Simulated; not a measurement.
# Hg7Lu7, r2SCAN: a self-consistent calculation at fixed positions

Program: an electronic-structure code (development build), plane waves with its own PAW datasets. The cell is a slab in vacuum. It was generated, and needn't be a real material.

## Input

Lengths are in Å, energies in eV and positions fractional. Keys for the starting density, mixing and convergence are left out.

```yaml
crystal:
  lattice:
    - [3.61965, 0.0, 0.0]
    - [0.119627, -3.678416, 0.0]
    - [0.0, 0.0, 40.68569605]
  atoms:
    - { symbol: Hg, position: [0.945654, 0.0687, 0.25448466] }
    - { symbol: Hg, position: [0.023573, 0.948788, 0.34042236] }
    - { symbol: Hg, position: [0.047218, 0.060997, 0.4382243] }
    - { symbol: Hg, position: [0.107931, 0.02229, 0.52760361] }
    - { symbol: Hg, position: [0.028735, 0.032827, 0.61153243] }
    - { symbol: Hg, position: [0.07656, 0.067184, 0.70644952] }
    - { symbol: Hg, position: [0.070754, 0.129518, 0.79108137] }
    - { symbol: Lu, position: [0.541115, 0.514682, 0.20891863] }
    - { symbol: Lu, position: [0.513082, 0.581384, 0.29779775] }
    - { symbol: Lu, position: [0.516103, 0.41701, 0.39142918] }
    - { symbol: Lu, position: [0.55665, 0.600732, 0.48193173] }
    - { symbol: Lu, position: [0.4508, 0.563079, 0.56842297] }
    - { symbol: Lu, position: [0.473638, 0.633996, 0.65267583] }
    - { symbol: Lu, position: [0.548963, 0.648991, 0.74560666] }
kpoints:
  mp_grid: { grid: [5, 5, 1], shift: [0.5, 0.0, 0.0] }
magnetization:
  spin_polarized: false
scf:
  occupations: { method: fermi_dirac }
  lower_state_search: "off"
hamiltonian:
  pseudopotentials: { kind: paw }
  xc: r2scan
efield:
  axis: 3
  dipole_correction: true
basis:
  ecutwfc: 500
```

## Result

- Free energy: -200003.9622 eV per cell, -14285.9973 eV per atom (its zero depends on the PAW datasets)
- Energy extrapolated to zero smearing: -200003.8108 eV per cell
- Valence electrons: 315
- k-points at the start of the run: 13
- Spin: not polarised

Electrons near each atom are the smooth valence density's integral over a sphere (radii in Å: Hg 1.40, Lu 1.40). The spheres may overlap, only waves up to 11 Å⁻¹ are summed, and the values aren't ionic charges.

| Atom | Electrons |
|---|---|
| Hg 1 | 18.76 |
| Hg 2 | 18.73 |
| Hg 3 | 18.76 |
| Hg 4 | 18.83 |
| Hg 5 | 18.83 |
| Hg 6 | 18.75 |
| Hg 7 | 18.57 |
| Lu 8 | 22.69 |
| Lu 9 | 22.83 |
| Lu 10 | 22.72 |
| Lu 11 | 22.78 |
| Lu 12 | 22.91 |
| Lu 13 | 22.79 |
| Lu 14 | 22.80 |

Long-wave Fourier components of the smooth valence density, as its integral over the cell times exp(-iG·r), in electrons:

| h k l | d, Å | Re | Im |
|---|---|---|---|
| 0 0 1 | 40.686 | -148 | -0.25 |
| 0 0 2 | 20.343 | -55.8 | -5.63 |
| 0 0 3 | 13.562 | 15.9 | 6.46 |
| 0 0 4 | 10.171 | 44.6 | -3.03 |
| 0 0 5 | 8.137 | 13.1 | 3.41 |
| 0 0 6 | 6.781 | -24.5 | 2.41 |
| 0 0 7 | 5.812 | -16.8 | -12.1 |
| 0 0 8 | 5.086 | 1.22 | 1.94 |
| 0 0 9 | 4.521 | 11.3 | 15.6 |
| 0 0 10 | 4.069 | 12.5 | -1.75 |
| 0 0 11 | 3.699 | 2.62 | -29.4 |
| 0 1 0 | 3.678 | -16.3 | 21.4 |
| 0 1 1 | 3.663 | -4.88 | 5.74 |
| 0 1 -1 | 3.663 | 15.6 | -36.7 |

This state isn't known to be the ground state.
